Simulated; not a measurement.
# LuNaSe2, PBE with spin-orbit coupling: a self-consistent calculation at fixed positions

Program: an electronic-structure code (development build), plane waves with its own PAW datasets. The cell is a known structure type with other elements put in, then strained and with its atoms displaced. It was generated, and needn't be a real material.

## Input

Lengths are in Å, energies in eV and positions fractional. Keys for the starting density, mixing and convergence are left out.

```yaml
crystal:
  lattice:
    - [4.026034, 0.020125, 0.021228]
    - [-1.995588, 3.486634, -0.011641]
    - [0.02448, -2.333145, 6.85652]
  atoms:
    - { symbol: Lu, position: [0.443022, 0.032985, 0.509091] }
    - { symbol: Na, position: [0.937794, 0.979152, 0.0581] }
    - { symbol: Se, position: [0.20888, 0.460725, 0.681916] }
    - { symbol: Se, position: [0.765759, 0.539585, 0.294381] }
kpoints:
  mp_grid: { grid: [5, 5, 3], shift: [0.0, 0.0, 0.5] }
magnetization:
  noncollinear: true
  spin_orbit: true
scf:
  occupations: { method: fermi_dirac, width: 0.0356 }
hamiltonian:
  pseudopotentials: { kind: paw_fr }
  xc: pbe
basis:
  ecutwfc: 420
```

## Result

- Free energy: -27179.9807 eV per cell, -6794.9952 eV per atom (its zero depends on the PAW datasets)
- Energy extrapolated to zero smearing: -27179.9807 eV per cell
- Valence electrons: 66
- k-points at the start of the run: 38
- Spin: spinor wavefunctions, with every site's spin moment under 0.01 μB

Electrons near each atom are the smooth valence density's integral over a sphere (radii in Å: Lu 1.40, Na 1.40, Se 1.40). The spheres may overlap, only waves up to 11 Å⁻¹ are summed, and the values aren't ionic charges.

| Atom | Electrons |
|---|---|
| Lu 1 | 23.13 |
| Na 2 | 8.28 |
| Se 3 | 15.32 |
| Se 4 | 15.25 |

Long-wave Fourier components of the smooth valence density, as its integral over the cell times exp(-iG·r), in electrons:

| h k l | d, Å | Re | Im |
|---|---|---|---|
| 0 0 1 | 6.856 | -25.3 | -2.43 |
| 1 0 0 | 3.459 | -6.62 | -3.49 |
| 0 1 -1 | 3.447 | -9.64 | 5.92 |
| 0 0 2 | 3.428 | 5.65 | -9.49 |
| 1 -1 0 | 3.420 | -7.15 | -7.95 |
| 0 1 0 | 3.310 | 1.96 | -2.82 |
| 1 0 -1 | 3.308 | -1.38 | 12.0 |
| 1 -1 1 | 3.301 | 0.57 | 4.66 |
| 1 0 1 | 2.908 | 41.0 | 8.02 |
| 0 1 -2 | 2.892 | 40.0 | 0.51 |
| 1 -1 -1 | 2.866 | 38.2 | 13.6 |
| 1 -1 2 | 2.667 | 2.93 | -7.16 |
| 0 1 1 | 2.663 | 2.10 | 3.56 |
| 1 0 -2 | 2.656 | -1.37 | -2.30 |

This state isn't known to be the ground state.
